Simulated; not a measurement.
# LaGa6N3, HSE06: a self-consistent calculation at fixed positions

Program: an electronic-structure code (development build), plane waves with its own PAW datasets. The cell is a known structure type with other elements put in, at an estimated volume. It was generated, and needn't be a real material.

## Input

Lengths are in Å, energies in eV and positions fractional. Keys for the starting density, mixing and convergence are left out.

```yaml
crystal:
  lattice:
    - [6.33182, 3.655678, 1.627428]
    - [-6.33182, 3.655678, 1.627428]
    - [0.0, -7.311355, 1.627428]
  atoms:
    - { symbol: La, position: [0.2723, 0.2723, 0.2723] }
    - { symbol: Ga, position: [0.5591, 0.15312, 0.15308] }
    - { symbol: Ga, position: [0.15308, 0.5591, 0.15312] }
    - { symbol: Ga, position: [0.15312, 0.15308, 0.5591] }
    - { symbol: Ga, position: [0.6049, 0.86067, 0.86063] }
    - { symbol: Ga, position: [0.86063, 0.6049, 0.86067] }
    - { symbol: Ga, position: [0.86067, 0.86063, 0.6049] }
    - { symbol: "N", position: [0.4255, 0.88584, 0.88586] }
    - { symbol: "N", position: [0.88586, 0.4255, 0.88584] }
    - { symbol: "N", position: [0.88584, 0.88586, 0.4255] }
kpoints:
  mp_grid: { grid: [2, 2, 2], shift: [0, 0, 0] }
magnetization:
  spin_polarized: false
scf:
  occupations: { method: gaussian, width: 0.038 }
hamiltonian:
  pseudopotentials: { kind: paw }
  xc: hse06
basis:
  ecutwfc: 420
```

## Result

The hybrid ran on the mesh above. Its free energy and density were then corrected to a 4×4×4 mesh, by adding the change that a PBE run showed between the two meshes.

- Free energy: -30089.3972 eV per cell, -3008.9397 eV per atom (its zero depends on the PAW datasets)
- Valence electrons: 104
- k-points at the start of the run: 4
- Spin: not polarised

Electrons near each atom are the smooth valence density's integral over a sphere (radii in Å: La 1.40, Ga 1.40, N 1.02). The spheres may overlap, only waves up to 11 Å⁻¹ are summed, and the values aren't ionic charges.

| Atom | Electrons |
|---|---|
| La 1 | 8.32 |
| Ga 2 | 13.38 |
| Ga 3 | 13.38 |
| Ga 4 | 13.38 |
| Ga 5 | 13.22 |
| Ga 6 | 13.22 |
| Ga 7 | 13.22 |
| N 8 | 5.70 |
| N 9 | 5.70 |
| N 10 | 5.70 |

Long-wave Fourier components of the smooth valence density, as its integral over the cell times exp(-iG·r), in electrons:

| h k l | d, Å | Re | Im |
|---|---|---|---|
| 0 1 -1 | 6.332 | 7.28 | -0.01 |
| 1 0 -1 | 6.332 | 7.28 | 0.01 |
| 1 -1 0 | 6.332 | 7.28 | -0.01 |
| 0 0 1 | 4.460 | 9.24 | 6.77 |
| 0 1 0 | 4.460 | 9.24 | 6.77 |
| 1 0 0 | 4.460 | 9.24 | 6.77 |
| 1 1 -2 | 3.656 | -22.2 | 3.82 |
| 1 -2 1 | 3.656 | -22.2 | 3.82 |
| 2 -1 -1 | 3.656 | -22.2 | -3.82 |
| 1 1 -1 | 3.646 | -37.2 | 10.4 |
| 1 -1 1 | 3.646 | -37.2 | 10.4 |
| 1 -1 -1 | 3.646 | -37.2 | -10.4 |
| 0 2 -2 | 3.166 | 21.7 | -0.01 |
| 2 0 -2 | 3.166 | 21.7 | 0.01 |

This state isn't known to be the ground state.
